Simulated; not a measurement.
# F8Na2Au2, r2SCAN with spin-orbit coupling: a self-consistent calculation at fixed positions

Program: an electronic-structure code (development build), plane waves with its own PAW datasets. The cell is strained, with displaced atoms. It was generated, and needn't be a real material. It carries a charge of +2 e.

## Input

Lengths are in Å, energies in eV and positions fractional. Keys for the starting density, mixing and convergence are left out.

```yaml
crystal:
  lattice:
    - [-0.058752, 5.842389, -0.04045]
    - [5.6413, -0.058752, -0.008504]
    - [2.799182, 2.929435, -5.329556]
  atoms:
    - { symbol: F, position: [0.796063, 0.274725, 0.7539] }
    - { symbol: F, position: [0.367704, 0.448816, 0.706114] }
    - { symbol: F, position: [0.491335, 0.969775, 0.721226] }
    - { symbol: F, position: [0.952552, 0.798944, 0.752076] }
    - { symbol: F, position: [0.682638, 0.567401, 0.2763] }
    - { symbol: F, position: [0.212622, 0.664932, 0.242846] }
    - { symbol: F, position: [0.043585, 0.198885, 0.273344] }
    - { symbol: F, position: [0.558238, 0.018846, 0.234382] }
    - { symbol: Na, position: [0.234169, 0.216762, 0.48264] }
    - { symbol: Na, position: [0.700114, 0.772812, 0.541305] }
    - { symbol: Au, position: [0.438997, 0.971319, 0.065851] }
    - { symbol: Au, position: [0.992492, 0.515159, 0.98426] }
kpoints:
  mp_grid: { grid: [4, 4, 4], shift: [0.5, 0.0, 0.0] }
magnetization:
  noncollinear: true
  spin_orbit: true
scf:
  occupations: { method: fermi_dirac }
hamiltonian:
  pseudopotentials: { kind: paw_fr }
  xc: r2scan
total_charge: 2
basis:
  ecutwfc: 500
```

## Result

- Free energy: -35730.9150 eV per cell, -2977.5762 eV per atom (its zero depends on the PAW datasets)
- Energy extrapolated to zero smearing: -35730.7561 eV per cell
- Valence electrons: 110
- k-points at the start of the run: 32
- Spin: spinor wavefunctions, with every site's spin moment under 0.01 μB

Electrons near each atom are the smooth valence density's integral over a sphere (radii in Å: F 0.96, Na 1.40, Au 1.40). The spheres may overlap, only waves up to 11 Å⁻¹ are summed, and the values aren't ionic charges.

| Atom | Electrons |
|---|---|
| F 1 | 6.52 |
| F 2 | 6.51 |
| F 3 | 6.57 |
| F 4 | 6.71 |
| F 5 | 6.53 |
| F 6 | 6.78 |
| F 7 | 6.59 |
| F 8 | 6.88 |
| Na 9 | 8.26 |
| Na 10 | 8.43 |
| Au 11 | 18.69 |
| Au 12 | 17.52 |

Long-wave Fourier components of the smooth valence density, as the integral over the cell of the density times exp(-iG·r), in electrons:

| h k l | d, Å | Re | Im |
|---|---|---|---|
| 0 0 1 | 5.305 | 10.5 | -3.51 |
| 1 0 1 | 5.147 | -2.80 | 1.60 |
| 1 0 0 | 5.087 | -4.20 | -2.14 |
| 0 1 1 | 4.987 | -1.95 | -0.39 |
| 0 1 0 | 4.974 | 2.86 | 4.41 |
| 1 -1 0 | 4.100 | -20.5 | 1.64 |
| 1 1 1 | 4.016 | -25.8 | 3.51 |
| 1 -1 1 | 3.256 | -35.2 | -2.24 |
| 1 -1 -1 | 3.232 | -40.5 | -11.5 |
| 1 1 2 | 3.221 | -30.8 | 0.00 |
| 1 1 0 | 3.184 | -34.0 | -6.90 |
| 1 0 2 | 3.044 | 2.78 | 10.8 |
| 1 0 -1 | 3.006 | 11.0 | -5.66 |
| 0 1 2 | 3.001 | 4.33 | -10.5 |

A later search on this cell and these settings reached a state 4.3 meV per atom lower, so the state above isn't the ground state.
